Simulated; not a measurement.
# Si6Mg, r2SCAN: a self-consistent calculation at fixed positions

Program: an electronic-structure code (development build), plane waves with its own PAW datasets. The cell is a known structure type with other elements put in, then strained and with its atoms displaced. It was generated, and needn't be a real material.

## Input

Lengths are in Å, energies in eV and positions fractional. Keys for the starting density, mixing and convergence are left out.

```yaml
crystal:
  lattice:
    - [5.111541, 0.115788, -0.018748]
    - [0.115788, 5.26592, 0.007707]
    - [-0.018748, 0.007707, 5.193732]
  atoms:
    - { symbol: Si, position: [0.217471, 0.533384, 0.50705] }
    - { symbol: Si, position: [0.535436, 0.208413, 0.490172] }
    - { symbol: Si, position: [0.796277, 0.498155, 0.535877] }
    - { symbol: Si, position: [0.521321, 0.844693, 0.497334] }
    - { symbol: Si, position: [0.53963, 0.483381, 0.184444] }
    - { symbol: Si, position: [0.454622, 0.546902, 0.771827] }
    - { symbol: Mg, position: [0.030992, 0.049005, 0.030776] }
kpoints:
  mp_grid: { grid: [4, 4, 4], shift: [0.0, 0.0, 0.0] }
magnetization:
  spin_polarized: false
scf:
  occupations: { method: fermi_dirac, width: 0.0364 }
  lower_state_search: "off"
hamiltonian:
  pseudopotentials: { kind: paw }
  xc: r2scan
basis:
  ecutwfc: 500
```

## Result

- Free energy: -5748.5000 eV per cell, -821.2143 eV per atom (its zero depends on the PAW datasets)
- Energy extrapolated to zero smearing: -5748.4884 eV per cell
- Valence electrons: 34
- k-points at the start of the run: 36
- Spin: not polarised

Electrons near each atom are the smooth valence density's integral over a sphere (radii in Å: Si 1.40, Mg 1.40). The spheres may overlap, only waves up to 11 Å⁻¹ are summed, and the values aren't ionic charges.

| Atom | Electrons |
|---|---|
| Si 1 | 4.41 |
| Si 2 | 4.49 |
| Si 3 | 4.33 |
| Si 4 | 4.23 |
| Si 5 | 3.95 |
| Si 6 | 4.64 |
| Mg 7 | 8.61 |

Long-wave Fourier components of the smooth valence density, as its integral over the cell times exp(-iG·r), in electrons:

| h k l | d, Å | Re | Im |
|---|---|---|---|
| 0 1 0 | 5.262 | -0.13 | -1.96 |
| 0 0 1 | 5.194 | -0.74 | -0.91 |
| 1 0 0 | 5.108 | -0.59 | -0.86 |
| 1 1 0 | 3.750 | 8.61 | -3.43 |
| 0 1 1 | 3.702 | 7.02 | -4.40 |
| 0 1 -1 | 3.691 | 9.49 | -0.36 |
| 1 0 -1 | 3.655 | 8.72 | -0.53 |
| 1 0 1 | 3.628 | 9.46 | -3.19 |
| 1 -1 0 | 3.586 | 7.79 | 1.19 |
| 1 1 -1 | 3.045 | 8.13 | -2.67 |
| 1 1 1 | 3.036 | 7.05 | -4.86 |
| 1 -1 -1 | 2.961 | 9.50 | 2.10 |
| 1 -1 1 | 2.941 | 8.03 | -0.68 |
| 0 2 0 | 2.631 | 7.44 | -4.13 |

This state isn't known to be the ground state.
